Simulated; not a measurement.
# Y4N2Br6, PBE: a self-consistent calculation at fixed positions

Program: an electronic-structure code (development build), plane waves with its own PAW datasets. The cell is a known structure type with other elements put in, then strained and with its atoms displaced. It was generated, and needn't be a real material.

## Input

Lengths are in Å, energies in eV and positions fractional. Keys for the starting density, mixing and convergence are left out.

```yaml
crystal:
  lattice:
    - [-0.136719, -0.083616, 6.399416]
    - [6.895301, -3.667115, 3.09518]
    - [7.048482, 3.699613, -3.398077]
  atoms:
    - { symbol: "Y", position: [0.182137, 0.921082, 0.269102] }
    - { symbol: "Y", position: [0.823892, 0.075319, 0.730824] }
    - { symbol: "Y", position: [0.317215, 0.267617, 0.919525] }
    - { symbol: "Y", position: [0.670226, 0.729813, 0.081076] }
    - { symbol: "N", position: [0.242688, 0.008061, 0.989963] }
    - { symbol: "N", position: [0.759213, 0.003208, 0.998389] }
    - { symbol: Br, position: [0.73732, 0.501589, 0.493959] }
    - { symbol: Br, position: [0.257585, 0.497641, 0.495439] }
    - { symbol: Br, position: [0.308844, 0.988328, 0.615794] }
    - { symbol: Br, position: [0.686693, 0.012985, 0.386415] }
    - { symbol: Br, position: [0.183357, 0.612049, 0.989484] }
    - { symbol: Br, position: [0.818248, 0.38579, 0.02328] }
kpoints:
  mp_grid: { grid: [4, 3, 3], shift: [0.5, 0.5, 0.5] }
magnetization:
  spin_polarized: false
scf:
  occupations: { method: fermi_dirac }
  lower_state_search: "off"
hamiltonian:
  pseudopotentials: { kind: paw }
  xc: pbe
basis:
  ecutwfc: 420
```

## Result

- Free energy: -32881.6562 eV per cell, -2740.1380 eV per atom (its zero depends on the PAW datasets)
- Energy extrapolated to zero smearing: -32881.6562 eV per cell
- Valence electrons: 96
- k-points at the start of the run: 18
- Spin: not polarised

Electrons near each atom are the smooth valence density's integral over a sphere (radii in Å: Y 1.40, N 1.02, Br 1.40). The spheres may overlap, only waves up to 11 Å⁻¹ are summed, and the values aren't ionic charges.

| Atom | Electrons |
|---|---|
| Y 1 | 8.71 |
| Y 2 | 8.73 |
| Y 3 | 8.71 |
| Y 4 | 8.68 |
| N 5 | 4.73 |
| N 6 | 4.69 |
| Br 7 | 6.13 |
| Br 8 | 6.12 |
| Br 9 | 6.09 |
| Br 10 | 6.10 |
| Br 11 | 6.10 |
| Br 12 | 6.10 |

Long-wave Fourier components of the smooth valence density, as its integral over the cell times exp(-iG·r), in electrons:

| h k l | d, Å | Re | Im |
|---|---|---|---|
| 0 1 1 | 6.967 | 15.6 | 1.00 |
| 0 0 1 | 6.463 | 14.3 | -0.47 |
| 0 1 0 | 6.443 | 14.5 | -0.33 |
| 1 0 -1 | 5.908 | 1.05 | -0.81 |
| 1 1 0 | 5.718 | 0.14 | -0.78 |
| 1 1 -1 | 4.867 | -0.04 | -0.33 |
| 1 0 0 | 4.744 | 0.00 | -0.48 |
| 1 0 -2 | 4.058 | -13.2 | -0.05 |
| 1 -1 -1 | 3.976 | 12.4 | -0.40 |
| 1 2 0 | 3.925 | 12.5 | 0.43 |
| 0 1 2 | 3.922 | -7.95 | 0.14 |
| 0 2 1 | 3.909 | -7.53 | -0.51 |
| 1 1 1 | 3.869 | -13.4 | -0.58 |
| 1 -1 -2 | 3.837 | 1.10 | -0.09 |

This state isn't known to be the ground state.
